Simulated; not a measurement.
# F6TiK2, PBE0: a self-consistent calculation at fixed positions

Program: an electronic-structure code (development build), plane waves with its own PAW datasets. The cell is strained, with displaced atoms. It was generated, and needn't be a real material.

## Input

Lengths are in Å, energies in eV and positions fractional. Keys for the starting density, mixing and convergence are left out.

```yaml
crystal:
  lattice:
    - [5.737251, 0.003965, -0.004048]
    - [-2.865192, 4.96623, 0.007466]
    - [-0.003298, 0.005119, 4.678188]
  atoms:
    - { symbol: F, position: [0.156427, 0.850993, 0.246244] }
    - { symbol: F, position: [0.153355, 0.329782, 0.255558] }
    - { symbol: F, position: [0.699017, 0.848534, 0.266809] }
    - { symbol: F, position: [0.839757, 0.145974, 0.763149] }
    - { symbol: F, position: [0.305628, 0.157834, 0.741146] }
    - { symbol: F, position: [0.819142, 0.682526, 0.752219] }
    - { symbol: Ti, position: [0.989342, 0.995223, 0.995923] }
    - { symbol: K, position: [0.340553, 0.658026, 0.711276] }
    - { symbol: K, position: [0.680181, 0.315315, 0.278248] }
kpoints:
  mp_grid: { grid: [2, 2, 3], shift: [0, 0, 0] }
magnetization:
  spin_polarized: false
scf:
  occupations: { method: fermi_dirac, width: 0.0203 }
hamiltonian:
  pseudopotentials: { kind: paw }
  xc: pbe0
basis:
  ecutwfc: 420
```

## Result

The hybrid ran on the mesh above. Its free energy and density were then corrected to a 4×4×4 mesh, by adding the change that a PBE run showed between the two meshes.

- Free energy: -10438.9699 eV per cell, -1159.8855 eV per atom (its zero depends on the PAW datasets)
- Valence electrons: 72
- k-points at the start of the run: 8
- Spin: not polarised

Electrons near each atom are the smooth valence density's integral over a sphere (radii in Å: F 0.96, Ti 1.40, K 1.40). The spheres may overlap, only waves up to 11 Å⁻¹ are summed, and the values aren't ionic charges.

| Atom | Electrons |
|---|---|
| F 1 | 6.73 |
| F 2 | 6.72 |
| F 3 | 6.74 |
| F 4 | 6.76 |
| F 5 | 6.72 |
| F 6 | 6.73 |
| Ti 7 | 11.67 |
| K 8 | 7.83 |
| K 9 | 7.82 |

Long-wave Fourier components of the smooth valence density, as its integral over the cell times exp(-iG·r), in electrons:

| h k l | d, Å | Re | Im |
|---|---|---|---|
| 1 0 0 | 4.971 | 11.8 | 1.69 |
| 0 1 0 | 4.968 | 12.0 | -0.14 |
| 1 -1 0 | 4.965 | 12.3 | 2.39 |
| 0 0 1 | 4.678 | 5.68 | 0.09 |
| 0 1 1 | 3.410 | 7.49 | -0.50 |
| 1 -1 -1 | 3.409 | 8.96 | -3.25 |
| 1 0 -1 | 3.407 | 8.60 | 2.62 |
| 1 0 1 | 3.407 | 9.93 | -0.59 |
| 0 1 -1 | 3.402 | 9.72 | 0.02 |
| 1 -1 1 | 3.401 | 6.97 | 2.52 |
| 1 1 0 | 2.870 | 6.02 | 0.92 |
| 2 -1 0 | 2.869 | 5.92 | 0.86 |
| 1 -2 0 | 2.867 | 6.06 | -3.59 |
| 2 0 0 | 2.486 | -15.0 | 0.67 |

This state isn't known to be the ground state.
